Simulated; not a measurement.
# La3Ni2O6, PBE: a self-consistent calculation at fixed positions

Program: an electronic-structure code (development build), plane waves with its own PAW datasets. The cell is strained, with displaced atoms. It was generated, and needn't be a real material.

## Input

Lengths are in Å, energies in eV and positions fractional. Keys for the starting density, mixing and convergence are left out.

```yaml
crystal:
  lattice:
    - [0.078745, 3.77493, 0.010885]
    - [3.96993, 0.078745, 0.080558]
    - [1.828298, 1.900347, -9.440833]
  atoms:
    - { symbol: La, position: [0.519045, 0.495834, 0.997901] }
    - { symbol: La, position: [0.328435, 0.339326, 0.353021] }
    - { symbol: La, position: [0.710993, 0.640864, 0.658153] }
    - { symbol: Ni, position: [0.038405, 0.081522, 0.852197] }
    - { symbol: Ni, position: [0.934441, 0.929766, 0.135133] }
    - { symbol: O, position: [0.727195, 0.234159, 0.485427] }
    - { symbol: O, position: [0.262129, 0.729929, 0.492284] }
    - { symbol: O, position: [0.627387, 0.049503, 0.818446] }
    - { symbol: O, position: [0.008229, 0.587153, 0.839886] }
    - { symbol: O, position: [0.48488, 0.926034, 0.153115] }
    - { symbol: O, position: [0.92957, 0.432202, 0.182859] }
kpoints:
  mp_grid: { grid: [5, 5, 2], shift: [0.0, 0.0, 0.0] }
magnetization:
  spin_polarized: false
scf:
  occupations: { method: fermi_dirac }
  lower_state_search: "off"
hamiltonian:
  pseudopotentials: { kind: paw }
  xc: pbe
basis:
  ecutwfc: 420
```

## Result

- Free energy: -33842.8127 eV per cell, -3076.6193 eV per atom (its zero depends on the PAW datasets)
- Energy extrapolated to zero smearing: -33842.7526 eV per cell
- Valence electrons: 105
- k-points at the start of the run: 26
- Spin: not polarised

Electrons near each atom are the smooth valence density's integral over a sphere (radii in Å: La 1.40, Ni 1.38, O 0.95). The spheres may overlap, only waves up to 11 Å⁻¹ are summed, and the values aren't ionic charges.

| Atom | Electrons |
|---|---|
| La 1 | 8.52 |
| La 2 | 8.50 |
| La 3 | 8.37 |
| Ni 4 | 18.65 |
| Ni 5 | 18.54 |
| O 6 | 5.69 |
| O 7 | 5.68 |
| O 8 | 5.83 |
| O 9 | 5.80 |
| O 10 | 5.81 |
| O 11 | 5.69 |

Long-wave Fourier components of the smooth valence density, as its integral over the cell times exp(-iG·r), in electrons:

| h k l | d, Å | Re | Im |
|---|---|---|---|
| 0 0 1 | 9.480 | 19.9 | 0.64 |
| 0 0 2 | 4.740 | -4.41 | 1.46 |
| 0 1 0 | 3.913 | 14.2 | -0.36 |
| 0 1 1 | 3.850 | 17.3 | 2.28 |
| 1 0 0 | 3.703 | 18.3 | 8.50 |
| 1 0 1 | 3.697 | 13.3 | 7.82 |
| 0 1 -1 | 3.422 | 12.4 | 0.42 |
| 0 1 2 | 3.299 | 11.9 | -0.41 |
| 1 0 -1 | 3.246 | 16.7 | 1.11 |
| 1 0 2 | 3.233 | 4.10 | -1.31 |
| 0 0 3 | 3.160 | -38.5 | -6.13 |
| 0 1 -2 | 2.798 | -23.7 | 2.74 |
| 1 1 1 | 2.790 | 12.1 | 0.54 |
| 1 1 0 | 2.700 | 14.4 | 2.72 |

This state isn't known to be the ground state.
